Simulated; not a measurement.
# In2Ag4Dy2, PBE +U: a self-consistent calculation at fixed positions

Program: an electronic-structure code (development build), plane waves with its own PAW datasets. The cell is a known structure type with other elements put in, at an estimated volume. It was generated, and needn't be a real material.

## Input

Lengths are in Å, energies in eV and positions fractional. Keys for the starting density, mixing and convergence are left out.

```yaml
crystal:
  lattice:
    - [0.0, 6.86777271, 6.86777271]
    - [3.43388636, 0.0, 3.43388636]
    - [3.43388636, 3.43388636, 0.0]
  atoms:
    - { symbol: In, position: [0.0, 0.0, 0.0] }
    - { symbol: In, position: [0.5, 0.0, 0.0] }
    - { symbol: Ag, position: [0.125, 0.25, 0.25] }
    - { symbol: Ag, position: [0.625, 0.25, 0.25] }
    - { symbol: Ag, position: [0.375, 0.75, 0.75] }
    - { symbol: Ag, position: [0.875, 0.75, 0.75] }
    - { symbol: Dy, position: [0.25, 0.5, 0.5], spin: 5.0 }
    - { symbol: Dy, position: [0.75, 0.5, 0.5], spin: -5.0 }
kpoints:
  mp_grid: { grid: [3, 5, 5], shift: [0.5, 0.5, 0.5] }
magnetization:
  spin_polarized: true
scf:
  occupations: { method: fermi_dirac }
hamiltonian:
  pseudopotentials: { kind: paw }
  xc: pbe
  hubbard:
    projectors: all-electron-ortho-atomic
    sites: [{ species: Dy, l: f, u_eff: 2.87 }]
basis:
  ecutwfc: 420
```

## Result

- Free energy: -62770.3912 eV per cell, -7846.2989 eV per atom (its zero depends on the PAW datasets)
- Energy extrapolated to zero smearing: -62770.2880 eV per cell
- Valence electrons: 142
- k-points at the start of the run: 38 (the crystal's symmetry wasn't imposed)
- Spin: collinear
- Total spin moment of the cell: about 0.0 μB

Electrons near each atom are the smooth valence density's integral over a sphere (radii in Å: In 1.40, Ag 1.40, Dy 1.40). The spheres may overlap, only waves up to 11 Å⁻¹ are summed, and the values aren't ionic charges. The spin moments are the program's own, from other spheres that don't overlap.

| Atom | Electrons | Spin moment, μB |
|---|---|---|
| In 1 | 11.53 | 0.00 |
| In 2 | 11.53 | 0.00 |
| Ag 3 | 18.17 | 0.00 |
| Ag 4 | 18.17 | 0.00 |
| Ag 5 | 18.17 | 0.00 |
| Ag 6 | 18.17 | 0.00 |
| Dy 7 | 17.85 | 4.81 |
| Dy 8 | 17.85 | -4.81 |

Long-wave Fourier components of the smooth valence density, as its integral over the cell times exp(-iG·r), in electrons:

| h k l | d, Å | Re | Im |
|---|---|---|---|
| 0 0 1 | 3.965 | -11.1 | 0.00 |
| 0 1 0 | 3.965 | -11.1 | 0.00 |
| 2 1 1 | 3.965 | -11.1 | 0.00 |
| 2 0 0 | 3.965 | -11.1 | 0.00 |
| 0 1 1 | 3.434 | -10.9 | 0.00 |
| 2 0 1 | 3.434 | -10.9 | 0.00 |
| 2 1 0 | 3.434 | -10.9 | 0.00 |
| 2 1 2 | 2.428 | 75.1 | 0.00 |
| 2 2 1 | 2.428 | 75.1 | 0.00 |
| 0 1 -1 | 2.428 | 75.1 | 0.00 |
| 2 0 -1 | 2.428 | 75.1 | 0.00 |
| 2 -1 0 | 2.428 | 75.1 | 0.00 |
| 4 1 1 | 2.428 | 75.1 | 0.00 |
| 2 2 2 | 2.071 | -8.00 | 0.00 |

This state isn't known to be the ground state. An open f shell has many self-consistent states, and a run often ends in a higher one.
